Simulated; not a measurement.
# YGe2Rh2O, HSE06: a self-consistent calculation at fixed positions

Program: an electronic-structure code (development build), plane waves with its own PAW datasets. The cell is a crystal's, with a point defect. It was generated, and needn't be a real material.

## Input

Lengths are in Å, energies in eV and positions fractional. Keys for the starting density, mixing and convergence are left out.

```yaml
crystal:
  lattice:
    - [-0.002574, 4.149107, -0.038429]
    - [4.125792, -0.002574, -0.007341]
    - [2.07074, 2.121067, -5.127209]
  atoms:
    - { symbol: "Y", position: [0.985876, 0.022649, 0.994328] }
    - { symbol: Ge, position: [0.356362, 0.38448, 0.246986] }
    - { symbol: Ge, position: [0.594038, 0.623004, 0.749878] }
    - { symbol: Rh, position: [0.749671, 0.273119, 0.508171] }
    - { symbol: Rh, position: [0.265033, 0.752153, 0.493549] }
    - { symbol: O, position: [0.221827, 0.278694, 0.55675] }
kpoints:
  mp_grid: { grid: [3, 3, 3], shift: [0, 0, 0] }
magnetization:
  spin_polarized: false
scf:
  occupations: { method: fermi_dirac, width: 0.1458 }
hamiltonian:
  pseudopotentials: { kind: paw }
  xc: hse06
basis:
  ecutwfc: 420
```

## Result

The hybrid ran on the mesh above. Its free energy and density were then corrected to a 5×5×4 mesh, by adding the change that a PBE run showed between the two meshes.

- Free energy: -25817.7736 eV per cell, -4302.9623 eV per atom (its zero depends on the PAW datasets)
- Valence electrons: 79
- k-points at the start of the run: 14
- Spin: not polarised

Electrons near each atom are the smooth valence density's integral over a sphere (radii in Å: Y 1.40, Ge 1.40, Rh 1.40, O 0.95). The spheres may overlap, only waves up to 11 Å⁻¹ are summed, and the values aren't ionic charges.

| Atom | Electrons |
|---|---|
| Y 1 | 8.90 |
| Ge 2 | 14.64 |
| Ge 3 | 13.51 |
| Rh 4 | 16.85 |
| Rh 5 | 17.05 |
| O 6 | 6.13 |

Long-wave Fourier components of the smooth valence density, as its integral over the cell times exp(-iG·r), in electrons:

| h k l | d, Å | Re | Im |
|---|---|---|---|
| 0 0 1 | 5.104 | -25.3 | 2.33 |
| 1 0 1 | 3.869 | -7.24 | 3.10 |
| 0 1 1 | 3.830 | -3.10 | 3.39 |
| 0 1 0 | 3.820 | -11.9 | -5.16 |
| 1 0 0 | 3.818 | -9.60 | -6.55 |
| 1 -1 0 | 2.927 | 6.61 | 5.37 |
| 1 1 1 | 2.924 | 6.89 | 3.91 |
| 1 0 2 | 2.655 | 15.9 | -0.39 |
| 0 1 2 | 2.630 | 11.1 | -2.49 |
| 0 1 -1 | 2.620 | 15.9 | 2.58 |
| 1 0 -1 | 2.607 | 15.9 | 5.18 |
| 1 1 2 | 2.554 | 18.5 | -0.02 |
| 0 0 2 | 2.552 | 7.77 | -2.81 |
| 1 -1 1 | 2.551 | 18.7 | 1.66 |

This state isn't known to be the ground state.
